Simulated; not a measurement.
# Se4Al2Mg, HSE06: a self-consistent calculation at fixed positions

Program: an electronic-structure code (development build), plane waves with its own PAW datasets. The cell is a crystal's, with a point defect. It was generated, and needn't be a real material.

## Input

Lengths are in Å, energies in eV and positions fractional. Keys for the starting density, mixing and convergence are left out.

```yaml
crystal:
  lattice:
    - [0.023146, 5.919135, -0.025238]
    - [5.581114, 0.023146, -0.015776]
    - [2.816789, 2.994591, -5.402433]
  atoms:
    - { symbol: Se, position: [0.377736, 0.388275, 0.751505] }
    - { symbol: Se, position: [0.555696, 0.13484, 0.29113] }
    - { symbol: Se, position: [0.850865, 0.871438, 0.733573] }
    - { symbol: Se, position: [0.14478, 0.57263, 0.269974] }
    - { symbol: Al, position: [0.740133, 0.2216, 0.533212] }
    - { symbol: Al, position: [0.488563, 0.519622, 0.989906] }
    - { symbol: Mg, position: [0.015455, 0.98298, 0.98648] }
kpoints:
  mp_grid: { grid: [2, 2, 2], shift: [0, 0, 0] }
magnetization:
  spin_polarized: false
scf:
  occupations: { method: fermi_dirac, width: 0.0183 }
hamiltonian:
  pseudopotentials: { kind: paw }
  xc: hse06
basis:
  ecutwfc: 420
```

## Result

The hybrid ran on the mesh above. Its free energy and density were then corrected to a 4×4×4 mesh, by adding the change that a PBE run showed between the two meshes.

- Free energy: -24888.5669 eV per cell, -3555.5096 eV per atom (its zero depends on the PAW datasets)
- Valence electrons: 80
- k-points at the start of the run: 8
- Spin: not polarised

Electrons near each atom are the smooth valence density's integral over a sphere (radii in Å: Se 1.40, Al 1.40, Mg 1.40). The spheres may overlap, only waves up to 11 Å⁻¹ are summed, and the values aren't ionic charges.

| Atom | Electrons |
|---|---|
| Se 1 | 15.21 |
| Se 2 | 15.07 |
| Se 3 | 15.34 |
| Se 4 | 15.25 |
| Al 5 | 2.35 |
| Al 6 | 2.51 |
| Mg 7 | 8.86 |

Long-wave Fourier components of the smooth valence density, as the integral over the cell of the density times exp(-iG·r), in electrons:

| h k l | d, Å | Re | Im |
|---|---|---|---|
| 0 0 1 | 5.382 | 1.90 | 1.52 |
| 1 0 1 | 5.205 | 0.20 | -0.62 |
| 1 0 0 | 5.168 | 0.36 | -4.07 |
| 0 1 1 | 4.966 | -0.08 | 6.29 |
| 0 1 0 | 4.943 | 2.86 | -3.60 |
| 1 1 1 | 4.077 | 8.19 | 1.07 |
| 1 -1 0 | 4.044 | 10.3 | 0.76 |
| 1 1 2 | 3.265 | 9.16 | -43.9 |
| 1 -1 1 | 3.236 | 8.59 | 42.5 |
| 1 1 0 | 3.234 | 1.12 | 44.9 |
| 1 -1 -1 | 3.230 | 13.5 | -44.1 |
| 1 0 2 | 3.080 | 13.1 | -0.12 |
| 1 0 -1 | 3.057 | 13.9 | -4.40 |
| 0 1 2 | 3.026 | 15.1 | 2.83 |

This state isn't known to be the ground state.
